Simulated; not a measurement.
# K3F5Sb, PBEsol: a self-consistent calculation at fixed positions

Program: an electronic-structure code (development build), plane waves with its own PAW datasets. The system is an isolated atom, molecule or cluster in a periodic box.

## Input

Lengths are in Å, energies in eV and positions fractional. Keys for the starting density, mixing and convergence are left out.

```yaml
crystal:
  lattice:
    - [13.320897, 0.0, 0.0]
    - [0.0, 12.778914, 0.0]
    - [0.0, 0.0, 11.768194]
  atoms:
    - { symbol: K, position: [0.309620629, 0.408340249, 0.432796869] }
    - { symbol: F, position: [0.419808363, 0.567234413, 0.350472172] }
    - { symbol: F, position: [0.31644548, 0.595222868, 0.558130469] }
    - { symbol: F, position: [0.492667316, 0.523271024, 0.535782662] }
    - { symbol: K, position: [0.545203168, 0.322752361, 0.596700455] }
    - { symbol: Sb, position: [0.447217356, 0.653509846, 0.495640902] }
    - { symbol: K, position: [0.690379371, 0.587950609, 0.647750334] }
    - { symbol: F, position: [0.49568452, 0.677247639, 0.649527828] }
    - { symbol: F, position: [0.599362749, 0.659294265, 0.458029145] }
kpoints:
  mp_grid: { grid: [1, 1, 1], shift: [0.0, 0.0, 0.0] }
magnetization:
  spin_polarized: false
scf:
  occupations: { method: fermi_dirac }
  lower_state_search: "off"
hamiltonian:
  pseudopotentials: { kind: paw }
  xc: pbesol
total_charge: -1
basis:
  ecutwfc: 420
```

## Result

- Free energy: -14962.7121 eV per cell, -1662.5236 eV per atom (its zero depends on the PAW datasets)
- Energy extrapolated to zero smearing: -14962.6771 eV per cell
- Valence electrons: 78
- k-points at the start of the run: 1
- Spin: not polarised

Electrons near each atom are the smooth valence density's integral over a sphere (radii in Å: K 1.40, F 0.96, Sb 1.40). The spheres may overlap, only waves up to 11 Å⁻¹ are summed, and the values aren't ionic charges.

| Atom | Electrons |
|---|---|
| K 1 | 7.80 |
| F 2 | 6.70 |
| F 3 | 6.70 |
| F 4 | 6.80 |
| K 5 | 7.80 |
| Sb 6 | 13.77 |
| K 7 | 7.79 |
| F 8 | 6.74 |
| F 9 | 6.70 |

Long-wave Fourier components of the smooth valence density, as its integral over the cell times exp(-iG·r), in electrons:

| h k l | d, Å | Re | Im |
|---|---|---|---|
| 1 0 0 | 13.321 | -57.2 | -8.54 |
| 0 1 0 | 12.779 | -52.4 | 24.1 |
| 0 0 1 | 11.768 | -62.6 | 10.0 |
| 1 1 0 | 9.222 | 36.5 | -12.0 |
| 1 -1 0 | 9.222 | 37.2 | 27.9 |
| 1 0 1 | 8.819 | 36.9 | 2.48 |
| 1 0 -1 | 8.819 | 56.0 | 16.3 |
| 0 1 1 | 8.657 | 38.8 | -24.0 |
| 0 1 -1 | 8.657 | 45.4 | -15.0 |
| 1 1 1 | 7.259 | -22.3 | 11.1 |
| 1 1 -1 | 7.259 | -38.5 | 4.98 |
| 1 -1 1 | 7.259 | -22.1 | -23.6 |
| 1 -1 -1 | 7.259 | -37.3 | -25.9 |
| 2 0 0 | 6.660 | 20.3 | 9.34 |

This state isn't known to be the ground state.
